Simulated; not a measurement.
# Y2O4Cu2, PBE: a self-consistent calculation at fixed positions

Program: an electronic-structure code (development build), plane waves with its own PAW datasets. The cell is strained, with displaced atoms. It was generated, and needn't be a real material.

## Input

Lengths are in Å, energies in eV and positions fractional. Keys for the starting density, mixing and convergence are left out.

```yaml
crystal:
  lattice:
    - [1.785187, 3.016795, 0.085135]
    - [-1.898855, 3.082422, 0.002112]
    - [0.267532, 0.162318, 11.700945]
  atoms:
    - { symbol: "Y", position: [0.997498, 0.99532, 0.000862] }
    - { symbol: "Y", position: [0.969948, 0.970184, 0.504368] }
    - { symbol: O, position: [0.250904, 0.367342, 0.104738] }
    - { symbol: O, position: [0.611486, 0.649499, 0.607228] }
    - { symbol: O, position: [0.314048, 0.382511, 0.415409] }
    - { symbol: O, position: [0.654679, 0.621352, 0.899204] }
    - { symbol: Cu, position: [0.26844, 0.374917, 0.243508] }
    - { symbol: Cu, position: [0.616833, 0.681322, 0.753317] }
kpoints:
  mp_grid: { grid: [6, 6, 2], shift: [0.5, 0.5, 0.5] }
magnetization:
  spin_polarized: false
scf:
  occupations: { method: fermi_dirac, width: 0.1043 }
  lower_state_search: "off"
hamiltonian:
  pseudopotentials: { kind: paw }
  xc: pbe
basis:
  ecutwfc: 420
```

## Result

- Free energy: -23225.0209 eV per cell, -2903.1276 eV per atom (its zero depends on the PAW datasets)
- Energy extrapolated to zero smearing: -23225.0209 eV per cell
- Valence electrons: 84
- k-points at the start of the run: 36
- Spin: not polarised

Electrons near each atom are the smooth valence density's integral over a sphere (radii in Å: Y 1.40, O 0.95, Cu 1.40). The spheres may overlap, only waves up to 11 Å⁻¹ are summed, and the values aren't ionic charges.

| Atom | Electrons |
|---|---|
| Y 1 | 8.83 |
| Y 2 | 8.91 |
| O 3 | 5.82 |
| O 4 | 5.75 |
| O 5 | 5.68 |
| O 6 | 5.74 |
| Cu 7 | 19.30 |
| Cu 8 | 19.60 |

Long-wave Fourier components of the smooth valence density, as the integral over the cell of the density times exp(-iG·r), in electrons:

| h k l | d, Å | Re | Im |
|---|---|---|---|
| 0 0 1 | 11.688 | 0.84 | 0.84 |
| 0 0 2 | 5.844 | -10.7 | -1.92 |
| 0 0 3 | 3.896 | -4.29 | -0.02 |
| 0 1 0 | 3.203 | -18.6 | 4.61 |
| 0 1 -1 | 3.109 | 31.2 | -5.69 |
| 1 0 0 | 3.099 | -9.86 | -5.75 |
| 0 1 1 | 3.070 | -32.0 | 2.95 |
| 1 1 0 | 3.047 | -9.07 | -1.96 |
| 1 0 1 | 3.036 | -31.2 | -12.4 |
| 1 1 1 | 2.970 | 32.6 | 4.06 |
| 1 0 -1 | 2.956 | 34.7 | 11.1 |
| 1 1 -1 | 2.928 | -35.9 | -9.65 |
| 0 0 4 | 2.922 | 25.0 | 2.71 |
| 0 1 -2 | 2.839 | 23.0 | -2.10 |

This state isn't known to be the ground state.
